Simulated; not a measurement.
# Ba2Mg2Cl8, r2SCAN: a self-consistent calculation at fixed positions

Program: an electronic-structure code (development build), plane waves with its own PAW datasets. The cell is a known structure type with other elements put in, then strained and with its atoms displaced. It was generated, and needn't be a real material.

## Input

Lengths are in Å, energies in eV and positions fractional. Keys for the starting density, mixing and convergence are left out.

```yaml
crystal:
  lattice:
    - [4.822719, 0.056962, 0.045629]
    - [2.31123, -8.558805, 0.143538]
    - [-0.064385, 0.096908, -6.753143]
  atoms:
    - { symbol: Ba, position: [0.840277, 0.309947, 0.451586] }
    - { symbol: Ba, position: [0.166442, 0.693174, 0.934768] }
    - { symbol: Mg, position: [0.401218, 0.178761, 0.009993] }
    - { symbol: Mg, position: [0.611765, 0.826035, 0.466671] }
    - { symbol: Cl, position: [0.32263, 0.393778, 0.190758] }
    - { symbol: Cl, position: [0.680239, 0.60427, 0.699384] }
    - { symbol: Cl, position: [0.324414, 0.33661, 0.740654] }
    - { symbol: Cl, position: [0.66182, 0.655334, 0.222411] }
    - { symbol: Cl, position: [0.443715, 0.040905, 0.323905] }
    - { symbol: Cl, position: [0.517975, 0.924009, 0.825202] }
    - { symbol: Cl, position: [0.920681, 0.148114, 0.003247] }
    - { symbol: Cl, position: [0.060864, 0.840655, 0.478882] }
kpoints:
  mp_grid: { grid: [4, 2, 3], shift: [0.5, 0.0, 0.5] }
magnetization:
  spin_polarized: false
scf:
  occupations: { method: fermi_dirac, width: 0.0131 }
  lower_state_search: "off"
hamiltonian:
  pseudopotentials: { kind: paw }
  xc: r2scan
basis:
  ecutwfc: 500
```

## Result

- Free energy: -24478.1875 eV per cell, -2039.8490 eV per atom (its zero depends on the PAW datasets)
- Energy extrapolated to zero smearing: -24478.1875 eV per cell
- Valence electrons: 96
- k-points at the start of the run: 12
- Spin: not polarised

Electrons near each atom are the smooth valence density's integral over a sphere (radii in Å: Ba 1.40, Mg 1.40, Cl 1.28). The spheres may overlap, only waves up to 11 Å⁻¹ are summed, and the values aren't ionic charges.

| Atom | Electrons |
|---|---|
| Ba 1 | 7.32 |
| Ba 2 | 7.34 |
| Mg 3 | 9.45 |
| Mg 4 | 9.70 |
| Cl 5 | 6.39 |
| Cl 6 | 6.36 |
| Cl 7 | 6.34 |
| Cl 8 | 6.37 |
| Cl 9 | 6.40 |
| Cl 10 | 6.33 |
| Cl 11 | 6.32 |
| Cl 12 | 6.35 |

Long-wave Fourier components of the smooth valence density, as its integral over the cell times exp(-iG·r), in electrons:

| h k l | d, Å | Re | Im |
|---|---|---|---|
| 0 1 0 | 8.583 | 4.48 | 1.33 |
| 0 0 1 | 6.750 | 1.03 | -2.42 |
| 0 1 -1 | 5.381 | 3.06 | -10.2 |
| 0 1 1 | 5.233 | -3.69 | -14.4 |
| 1 0 0 | 4.671 | -17.3 | -0.44 |
| 1 1 0 | 4.613 | -16.0 | -1.27 |
| 0 2 0 | 4.291 | -15.9 | 1.70 |
| 1 0 -1 | 3.861 | -3.36 | -15.6 |
| 1 1 -1 | 3.856 | 1.96 | 9.40 |
| 1 0 1 | 3.821 | 0.23 | -12.9 |
| 1 1 1 | 3.763 | -0.49 | 11.9 |
| 1 -1 0 | 3.731 | 5.03 | 0.00 |
| 0 2 -1 | 3.670 | 0.99 | -21.2 |
| 1 2 0 | 3.644 | -0.03 | -1.26 |

This state isn't known to be the ground state.
